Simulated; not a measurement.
# Cs7RbSi4P8, r2SCAN: a self-consistent calculation at fixed positions

Program: an electronic-structure code (development build), plane waves with its own PAW datasets. The cell is a crystal's, with a point defect. It was generated, and needn't be a real material.

## Input

Lengths are in Å, energies in eV and positions fractional. Keys for the starting density, mixing and convergence are left out.

```yaml
crystal:
  lattice:
    - [-7.031994, 3.695608, 9.198015]
    - [-0.032073, -7.260172, -0.076983]
    - [6.90385, 3.692407, 2.9699]
  atoms:
    - { symbol: Cs, position: [0.328076, 0.336858, 0.010095] }
    - { symbol: Cs, position: [0.824059, 0.829852, 0.518516] }
    - { symbol: Cs, position: [0.18003, 0.160361, 0.47778] }
    - { symbol: Cs, position: [0.683793, 0.668246, 0.985769] }
    - { symbol: Cs, position: [0.085959, 0.768513, 0.763831] }
    - { symbol: Cs, position: [0.561607, 0.256959, 0.248634] }
    - { symbol: Rb, position: [0.435092, 0.749773, 0.719781] }
    - { symbol: Cs, position: [0.934833, 0.220146, 0.222442] }
    - { symbol: Si, position: [0.373053, 0.88394, 0.381442] }
    - { symbol: Si, position: [0.887, 0.377428, 0.871298] }
    - { symbol: Si, position: [0.124466, 0.628883, 0.140551] }
    - { symbol: Si, position: [0.635679, 0.118773, 0.629995] }
    - { symbol: P, position: [0.462156, 0.213872, 0.642619] }
    - { symbol: P, position: [0.963977, 0.699036, 0.144176] }
    - { symbol: P, position: [0.041573, 0.315038, 0.873918] }
    - { symbol: P, position: [0.54925, 0.822373, 0.395744] }
    - { symbol: P, position: [0.196611, 0.63924, 0.383355] }
    - { symbol: P, position: [0.706824, 0.152413, 0.894459] }
    - { symbol: P, position: [0.293403, 0.879146, 0.111715] }
    - { symbol: P, position: [0.793863, 0.346604, 0.596837] }
kpoints:
  mp_grid: { grid: [2, 3, 3], shift: [0.0, 0.5, 0.5] }
magnetization:
  spin_polarized: false
scf:
  occupations: { method: fermi_dirac, width: 0.0634 }
  lower_state_search: "off"
hamiltonian:
  pseudopotentials: { kind: paw }
  xc: r2scan
basis:
  ecutwfc: 500
```

## Result

- Free energy: -51719.4750 eV per cell, -2585.9737 eV per atom (its zero depends on the PAW datasets)
- Energy extrapolated to zero smearing: -51719.4750 eV per cell
- Valence electrons: 128
- k-points at the start of the run: 10
- Spin: not polarised

Electrons near each atom are the smooth valence density's integral over a sphere (radii in Å: Cs 1.40, Rb 1.40, Si 1.40, P 1.39). The spheres may overlap, only waves up to 11 Å⁻¹ are summed, and the values aren't ionic charges.

| Atom | Electrons |
|---|---|
| Cs 1 | 6.71 |
| Cs 2 | 6.71 |
| Cs 3 | 6.72 |
| Cs 4 | 6.70 |
| Cs 5 | 6.71 |
| Cs 6 | 6.71 |
| Rb 7 | 7.48 |
| Cs 8 | 6.71 |
| Si 9 | 3.58 |
| Si 10 | 3.81 |
| Si 11 | 3.98 |
| Si 12 | 4.01 |
| P 13 | 4.62 |
| P 14 | 4.78 |
| P 15 | 4.89 |
| P 16 | 4.86 |
| P 17 | 4.77 |
| P 18 | 4.68 |
| P 19 | 4.54 |
| P 20 | 4.61 |

Long-wave Fourier components of the smooth valence density, as its integral over the cell times exp(-iG·r), in electrons:

| h k l | d, Å | Re | Im |
|---|---|---|---|
| 1 0 0 | 11.187 | 0.03 | -0.77 |
| 0 0 1 | 7.245 | -0.21 | 0.22 |
| 1 0 -1 | 6.926 | 8.51 | 2.23 |
| 0 1 -1 | 6.454 | -11.0 | -2.14 |
| 1 -1 0 | 6.405 | -11.2 | -0.69 |
| 1 -1 1 | 6.119 | -1.40 | -2.51 |
| 0 1 0 | 5.990 | 2.10 | -0.02 |
| 2 0 0 | 5.593 | 1.49 | -0.64 |
| 1 0 1 | 5.486 | 0.20 | -1.89 |
| 2 -1 0 | 5.208 | -2.05 | 1.20 |
| 1 1 -1 | 5.179 | -1.34 | 0.14 |
| 2 0 -1 | 5.088 | 0.67 | 0.44 |
| 2 -1 1 | 4.694 | 3.52 | 2.36 |
| 1 1 0 | 4.596 | -1.22 | 0.03 |

This state isn't known to be the ground state.
